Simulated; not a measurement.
# B2Lu, PBE: a self-consistent calculation at fixed positions

Program: an electronic-structure code (development build), plane waves with its own PAW datasets. The cell matches entry 1510749 of the Crystallography Open Database, at 0.992 times its volume per atom.

## Input

Lengths are in Å, energies in eV and positions fractional. Keys for the starting density, mixing and convergence are left out.

```yaml
crystal:
  lattice:
    - [3.235978, 0.0, 0.0]
    - [-1.617989, 2.802439, 0.0]
    - [0.0, 0.0, 3.696707]
  atoms:
    - { symbol: B, position: [0.3333, 0.6667, 0.5] }
    - { symbol: B, position: [0.6666, 0.3333, 0.5] }
    - { symbol: Lu, position: [0.0, 0.0, 0.0] }
kpoints:
  mp_grid: { grid: [6, 6, 5], shift: [0.0, 0.0, 0.0] }
magnetization:
  spin_polarized: false
scf:
  occupations: { method: gaussian, width: 0.0474 }
  lower_state_search: "off"
hamiltonian:
  pseudopotentials: { kind: paw }
  xc: pbe
basis:
  ecutwfc: 420
```

## Result

- Free energy: -15046.3040 eV per cell, -5015.4347 eV per atom (its zero depends on the PAW datasets)
- Energy extrapolated to zero smearing: -15046.3028 eV per cell
- Valence electrons: 31
- k-points at the start of the run: 39
- Spin: not polarised

Electrons near each atom are the smooth valence density's integral over a sphere (radii in Å: B 1.15, Lu 1.40). The spheres may overlap, only waves up to 11 Å⁻¹ are summed, and the values aren't ionic charges.

| Atom | Electrons |
|---|---|
| B 1 | 3.06 |
| B 2 | 3.06 |
| Lu 3 | 23.22 |

Long-wave Fourier components of the smooth valence density, as its integral over the cell times exp(-iG·r), in electrons:

| h k l | d, Å | Re | Im |
|---|---|---|---|
| 0 0 1 | 3.697 | 15.5 | 0.00 |
| 1 0 0 | 2.802 | 15.2 | 0.00 |
| 1 -1 0 | 2.802 | 15.2 | 0.00 |
| 0 1 0 | 2.802 | 15.2 | 0.00 |
| 1 0 1 | 2.233 | 14.7 | 0.00 |
| 1 0 -1 | 2.233 | 14.7 | 0.00 |
| 1 -1 1 | 2.233 | 14.7 | 0.00 |
| 1 -1 -1 | 2.233 | 14.7 | 0.00 |
| 0 1 1 | 2.233 | 14.7 | 0.00 |
| 0 1 -1 | 2.233 | 14.7 | 0.00 |
| 0 0 2 | 1.848 | 12.1 | 0.00 |
| 2 -1 0 | 1.618 | 9.82 | 0.00 |
| 1 1 0 | 1.618 | 9.82 | 0.00 |
| 1 -2 0 | 1.618 | 9.82 | 0.00 |

This state isn't known to be the ground state.
